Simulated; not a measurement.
# KCl, revPBE with spin-orbit coupling: a self-consistent calculation at fixed positions

Program: an electronic-structure code (development build), plane waves with its own PAW datasets. The cell matches entry 9009733 of the Crystallography Open Database, at 1.009 times its volume per atom.

## Input

Lengths are in Å, energies in eV and positions fractional. Keys for the starting density, mixing and convergence are left out.

```yaml
crystal:
  lattice:
    - [0.0, 3.14878441, 3.14878441]
    - [3.14878441, 0.0, 3.14878441]
    - [3.14878441, 3.14878441, 0.0]
  atoms:
    - { symbol: K, position: [0.0, 0.0, 0.0] }
    - { symbol: Cl, position: [0.5, 0.5, 0.5] }
kpoints:
  mp_grid: { grid: [5, 5, 5], shift: [0.0, 0.0, 0.0] }
magnetization:
  noncollinear: true
  spin_orbit: true
scf:
  occupations: { method: fermi_dirac }
hamiltonian:
  pseudopotentials: { kind: paw_fr }
  xc: revpbe
basis:
  ecutwfc: 420
```

## Result

- Free energy: -2627.0167 eV per cell, -1313.5084 eV per atom (its zero depends on the PAW datasets)
- Energy extrapolated to zero smearing: -2627.0167 eV per cell
- Valence electrons: 16
- k-points at the start of the run: 10
- Spin: spinor wavefunctions, with every site's spin moment under 0.01 μB

Electrons near each atom are the smooth valence density's integral over a sphere (radii in Å: K 1.40, Cl 1.28). The spheres may overlap, only waves up to 11 Å⁻¹ are summed, and the values aren't ionic charges.

| Atom | Electrons |
|---|---|
| K 1 | 7.83 |
| Cl 2 | 6.25 |

Long-wave Fourier components of the smooth valence density, as its integral over the cell times exp(-iG·r), in electrons:

| h k l | d, Å | Re | Im |
|---|---|---|---|
| 0 0 1 | 3.636 | 1.36 | 0.00 |
| 0 1 0 | 3.636 | 1.36 | 0.00 |
| 1 0 0 | 3.636 | 1.36 | 0.00 |
| 1 1 1 | 3.636 | 1.36 | 0.00 |
| 0 1 1 | 3.149 | 9.13 | 0.00 |
| 1 0 1 | 3.149 | 9.13 | 0.00 |
| 1 1 0 | 3.149 | 9.13 | 0.00 |
| 0 1 -1 | 2.227 | 5.46 | 0.00 |
| 1 0 -1 | 2.227 | 5.46 | 0.00 |
| 1 1 2 | 2.227 | 5.46 | 0.00 |
| 1 2 1 | 2.227 | 5.46 | 0.00 |
| 1 -1 0 | 2.227 | 5.46 | 0.00 |
| 2 1 1 | 2.227 | 5.46 | 0.00 |
| 0 1 2 | 1.899 | 1.57 | 0.00 |

This state isn't known to be the ground state.
